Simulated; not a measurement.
# Ge2Ag2Ba, a composed functional: a self-consistent calculation at fixed positions

Program: an electronic-structure code (development build), plane waves with its own PAW datasets. The cell is strained, with displaced atoms. It was generated, and needn't be a real material.

## Input

Lengths are in Å, energies in eV and positions fractional. Keys for the starting density, mixing and convergence are left out.

```yaml
crystal:
  lattice:
    - [-0.029444, 4.685139, 0.010991]
    - [4.60446, -0.029444, -0.004568]
    - [2.292839, 2.315021, -5.319638]
  atoms:
    - { symbol: Ge, position: [0.371055, 0.34448, 0.239432] }
    - { symbol: Ge, position: [0.596096, 0.654534, 0.737423] }
    - { symbol: Ag, position: [0.791364, 0.2381, 0.480996] }
    - { symbol: Ag, position: [0.235701, 0.727004, 0.521782] }
    - { symbol: Ba, position: [0.954954, 0.980759, 0.961671] }
kpoints:
  mp_grid: { grid: [3, 3, 2], shift: [0, 0, 0] }
magnetization:
  spin_polarized: false
scf:
  occupations: { method: gaussian, width: 0.2444 }
hamiltonian:
  pseudopotentials: { kind: paw }
  xc: { exchange: pbesol, correlation: pbesol, exx: { coeff: 0.362 } }
basis:
  ecutwfc: 420
```

## Result

The hybrid ran on the mesh above. Its free energy and density were then corrected to a 4×4×4 mesh, by adding the change that a PBEsol run showed between the two meshes.

- Free energy: -29556.4816 eV per cell, -5911.2963 eV per atom (its zero depends on the PAW datasets)
- Valence electrons: 76
- k-points at the start of the run: 10
- Spin: not polarised

Electrons near each atom are the smooth valence density's integral over a sphere (radii in Å: Ge 1.40, Ag 1.40, Ba 1.40). The spheres may overlap, only waves up to 11 Å⁻¹ are summed, and the values aren't ionic charges.

| Atom | Electrons |
|---|---|
| Ge 1 | 12.85 |
| Ge 2 | 12.95 |
| Ag 3 | 18.21 |
| Ag 4 | 18.20 |
| Ba 5 | 7.39 |

Long-wave Fourier components of the smooth valence density, as its integral over the cell times exp(-iG·r), in electrons:

| h k l | d, Å | Re | Im |
|---|---|---|---|
| 0 0 1 | 5.323 | -26.3 | 1.91 |
| 1 0 0 | 4.295 | -6.56 | -0.67 |
| 1 0 1 | 4.280 | -11.1 | 0.37 |
| 0 1 1 | 4.229 | -16.4 | 0.25 |
| 0 1 0 | 4.223 | -8.37 | 0.52 |
| 1 -1 0 | 3.305 | -2.79 | 7.80 |
| 1 1 1 | 3.263 | -3.82 | 5.49 |
| 1 0 -1 | 2.835 | 8.01 | 1.07 |
| 1 0 2 | 2.822 | 14.1 | 5.79 |
| 1 -1 -1 | 2.814 | 30.6 | -4.43 |
| 0 1 2 | 2.813 | 18.2 | 3.72 |
| 0 1 -1 | 2.808 | 22.2 | -0.96 |
| 1 -1 1 | 2.802 | 21.3 | -4.57 |
| 1 1 0 | 2.784 | 24.0 | 1.48 |

This state isn't known to be the ground state.
